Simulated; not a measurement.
# Ba3In2Cl2O5, r2SCAN: a self-consistent calculation at fixed positions

Program: an electronic-structure code (development build), plane waves with its own PAW datasets. The cell is a slab in vacuum. It was generated, and needn't be a real material.

## Input

Lengths are in Å, energies in eV and positions fractional. Keys for the starting density, mixing and convergence are left out.

```yaml
crystal:
  lattice:
    - [12.742737, 0.0, 0.0]
    - [0.696487, 4.253909, 0.0]
    - [0.0, 0.0, 20.83665294]
  atoms:
    - { symbol: Ba, position: [0.037393, 0.445261, 0.52136834] }
    - { symbol: Ba, position: [0.380731, 0.317385, 0.49755957] }
    - { symbol: Ba, position: [0.715751, 0.616543, 0.56701216] }
    - { symbol: In, position: [0.856097, 0.096171, 0.43789446] }
    - { symbol: In, position: [0.165279, 0.95853, 0.407935] }
    - { symbol: Cl, position: [0.610354, 0.225807, 0.46413229] }
    - { symbol: Cl, position: [0.477146, 0.72133, 0.592065] }
    - { symbol: O, position: [0.832032, 0.613444, 0.44416336] }
    - { symbol: O, position: [0.879361, 0.053344, 0.54439747] }
    - { symbol: O, position: [0.197913, 0.376306, 0.40916469] }
    - { symbol: O, position: [0.21266, 0.871022, 0.50630147] }
    - { symbol: O, position: [0.021847, 0.988173, 0.41812934] }
kpoints:
  mp_grid: { grid: [2, 4, 1], shift: [0.5, 0.5, 0.0] }
magnetization:
  spin_polarized: false
scf:
  occupations: { method: fermi_dirac }
  lower_state_search: "off"
hamiltonian:
  pseudopotentials: { kind: paw }
  xc: r2scan
efield:
  axis: 3
  dipole_correction: true
basis:
  ecutwfc: 500
```

## Result

- Free energy: -34136.1300 eV per cell, -2844.6775 eV per atom (its zero depends on the PAW datasets)
- Energy extrapolated to zero smearing: -34136.1298 eV per cell
- Valence electrons: 100
- k-points at the start of the run: 4
- Spin: not polarised

Electrons near each atom are the smooth valence density's integral over a sphere (radii in Å: Ba 1.40, In 1.40, Cl 1.28, O 0.95). The spheres may overlap, only waves up to 11 Å⁻¹ are summed, and the values aren't ionic charges.

| Atom | Electrons |
|---|---|
| Ba 1 | 7.29 |
| Ba 2 | 7.31 |
| Ba 3 | 7.29 |
| In 4 | 11.35 |
| In 5 | 12.05 |
| Cl 6 | 6.23 |
| Cl 7 | 6.24 |
| O 8 | 5.57 |
| O 9 | 5.54 |
| O 10 | 5.63 |
| O 11 | 5.55 |
| O 12 | 5.76 |

Long-wave Fourier components of the smooth valence density, as its integral over the cell times exp(-iG·r), in electrons:

| h k l | d, Å | Re | Im |
|---|---|---|---|
| 0 0 1 | 20.837 | -91.0 | -11.0 |
| 1 0 0 | 12.575 | 18.9 | -0.14 |
| 1 0 1 | 10.767 | -23.6 | -12.9 |
| 1 0 -1 | 10.767 | -10.7 | 11.4 |
| 0 0 2 | 10.418 | 67.0 | 18.7 |
| 1 0 2 | 8.023 | 22.1 | 22.3 |
| 1 0 -2 | 8.023 | 2.41 | -16.9 |
| 0 0 3 | 6.946 | -36.0 | -20.9 |
| 2 0 0 | 6.288 | -7.36 | 0.82 |
| 1 0 3 | 6.080 | -14.0 | -24.1 |
| 1 0 -3 | 6.080 | 3.19 | 15.9 |
| 2 0 1 | 6.020 | 2.28 | 3.77 |
| 2 0 -1 | 6.020 | 11.0 | -7.65 |
| 2 0 2 | 5.383 | 1.87 | -4.56 |

This state isn't known to be the ground state.
